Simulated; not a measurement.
# Mn3Nb, a composed functional: a self-consistent calculation at fixed positions

Program: an electronic-structure code (development build), plane waves with its own PAW datasets. The cell is a known structure type with other elements put in, at an estimated volume. It was generated, and needn't be a real material.

## Input

Lengths are in Å, energies in eV and positions fractional. Keys for the starting density, mixing and convergence are left out.

```yaml
crystal:
  lattice:
    - [3.820709, 0.0, 0.0]
    - [0.0, 3.820709, 0.0]
    - [0.0, 0.0, 3.820709]
  atoms:
    - { symbol: Mn, position: [0.0, 0.5, 0.5], spin: 4.5 }
    - { symbol: Mn, position: [0.5, 0.0, 0.5], spin: -4.5 }
    - { symbol: Mn, position: [0.5, 0.5, 0.0], spin: 4.5 }
    - { symbol: Nb, position: [0.0, 0.0, 0.0], spin: -1.0 }
kpoints:
  mp_grid: { grid: [3, 3, 3], shift: [0, 0, 0] }
magnetization:
  spin_polarized: true
scf:
  occupations: { method: fermi_dirac, width: 0.0532 }
hamiltonian:
  pseudopotentials: { kind: paw }
  xc: { preset: r2scan0, exx: 0.097 }
basis:
  ecutwfc: 500
```

## Result

The hybrid ran on the mesh above. Its free energy and density were then corrected to a 5×5×5 mesh, by adding the change that an r2SCAN run showed between the two meshes.

- Free energy: -16272.2779 eV per cell, -4068.0695 eV per atom (its zero depends on the PAW datasets)
- Valence electrons: 58
- k-points at the start of the run: 6
- Spin: collinear
- Total spin moment of the cell: about 3.5 μB

Electrons near each atom are the smooth valence density's integral over a sphere (radii in Å: Mn 1.40, Nb 1.40). The spheres may overlap, only waves up to 11 Å⁻¹ are summed, and the values aren't ionic charges. The spin moments are the program's own, from other spheres that don't overlap.

| Atom | Electrons | Spin moment, μB |
|---|---|---|
| Mn 1 | 14.64 | 3.71 |
| Mn 2 | 14.67 | -3.88 |
| Mn 3 | 14.64 | 3.71 |
| Nb 4 | 11.65 | -0.78 |

Long-wave Fourier components of the smooth valence density, as its integral over the cell times exp(-iG·r), in electrons:

| h k l | d, Å | Re | Im |
|---|---|---|---|
| 0 0 1 | 3.821 | -3.23 | 0.00 |
| 0 1 0 | 3.821 | -3.17 | 0.00 |
| 1 0 0 | 3.821 | -3.23 | 0.00 |
| 0 1 1 | 2.702 | -3.70 | 0.00 |
| 0 1 -1 | 2.702 | -3.70 | 0.00 |
| 1 0 1 | 2.702 | -3.73 | 0.00 |
| 1 0 -1 | 2.702 | -3.73 | 0.00 |
| 1 1 0 | 2.702 | -3.70 | 0.00 |
| 1 -1 0 | 2.702 | -3.70 | 0.00 |
| 1 1 1 | 2.206 | 29.0 | 0.00 |
| 1 1 -1 | 2.206 | 29.0 | 0.00 |
| 1 -1 1 | 2.206 | 29.0 | 0.00 |
| 1 -1 -1 | 2.206 | 29.0 | 0.00 |
| 0 0 2 | 1.910 | 24.7 | 0.00 |

This state isn't known to be the ground state.
